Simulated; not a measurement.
# CsCoMn2O8, r2SCAN: a self-consistent calculation at fixed positions

Program: an electronic-structure code (development build), plane waves with its own PAW datasets. The cell is a known structure type with other elements put in, at an estimated volume. It was generated, and needn't be a real material.

## Input

Lengths are in Å, energies in eV and positions fractional. Keys for the starting density, mixing and convergence are left out.

```yaml
crystal:
  lattice:
    - [5.39207108, 0.0, 0.0]
    - [-2.69603554, 4.66967385, 0.0]
    - [0.0, 0.0, 7.80689592]
  atoms:
    - { symbol: Cs, position: [0.0, 0.0, 0.0] }
    - { symbol: Co, position: [0.0, 0.0, 0.5] }
    - { symbol: Mn, position: [0.3333, 0.6667, 0.70401] }
    - { symbol: Mn, position: [0.6667, 0.3333, 0.29599] }
    - { symbol: O, position: [0.3333, 0.6667, 0.9182] }
    - { symbol: O, position: [0.6667, 0.3333, 0.0818] }
    - { symbol: O, position: [0.1585, 0.317, 0.6377] }
    - { symbol: O, position: [0.683, 0.8415, 0.6377] }
    - { symbol: O, position: [0.1585, 0.8415, 0.6377] }
    - { symbol: O, position: [0.317, 0.1585, 0.3623] }
    - { symbol: O, position: [0.8415, 0.683, 0.3623] }
    - { symbol: O, position: [0.8415, 0.1585, 0.3623] }
kpoints:
  mp_grid: { grid: [4, 4, 3], shift: [0.0, 0.0, 0.0] }
magnetization:
  spin_polarized: false
scf:
  occupations: { method: fermi_dirac }
  lower_state_search: "off"
hamiltonian:
  pseudopotentials: { kind: paw }
  xc: r2scan
basis:
  ecutwfc: 500
```

## Result

- Free energy: -23169.0161 eV per cell, -1930.7513 eV per atom (its zero depends on the PAW datasets)
- Energy extrapolated to zero smearing: -23168.8541 eV per cell
- Valence electrons: 104
- k-points at the start of the run: 17
- Spin: not polarised

Electrons near each atom are the smooth valence density's integral over a sphere (radii in Å: Cs 1.40, Co 1.39, Mn 1.40, O 0.95). The spheres may overlap, only waves up to 11 Å⁻¹ are summed, and the values aren't ionic charges.

| Atom | Electrons |
|---|---|
| Cs 1 | 6.69 |
| Co 2 | 18.51 |
| Mn 3 | 16.97 |
| Mn 4 | 16.97 |
| O 5 | 5.58 |
| O 6 | 5.58 |
| O 7 | 5.68 |
| O 8 | 5.68 |
| O 9 | 5.68 |
| O 10 | 5.68 |
| O 11 | 5.68 |
| O 12 | 5.68 |

Long-wave Fourier components of the smooth valence density, as its integral over the cell times exp(-iG·r), in electrons:

| h k l | d, Å | Re | Im |
|---|---|---|---|
| 0 0 1 | 7.807 | -28.8 | 0.00 |
| 0 1 0 | 4.670 | 9.57 | 0.00 |
| 1 0 0 | 4.670 | 9.57 | 0.00 |
| 1 -1 0 | 4.670 | 9.55 | 0.00 |
| 0 1 1 | 4.008 | -44.4 | 0.00 |
| 0 1 -1 | 4.008 | 14.9 | 0.00 |
| 1 0 1 | 4.008 | 14.9 | 0.00 |
| 1 0 -1 | 4.008 | -44.4 | 0.00 |
| 1 -1 1 | 4.008 | -44.4 | 0.00 |
| 1 -1 -1 | 4.008 | 14.9 | 0.00 |
| 0 0 2 | 3.903 | -0.69 | 0.00 |
| 0 1 2 | 2.995 | 30.1 | 0.00 |
| 0 1 -2 | 2.995 | 10.8 | 0.00 |
| 1 0 2 | 2.995 | 10.8 | 0.00 |

This state isn't known to be the ground state.
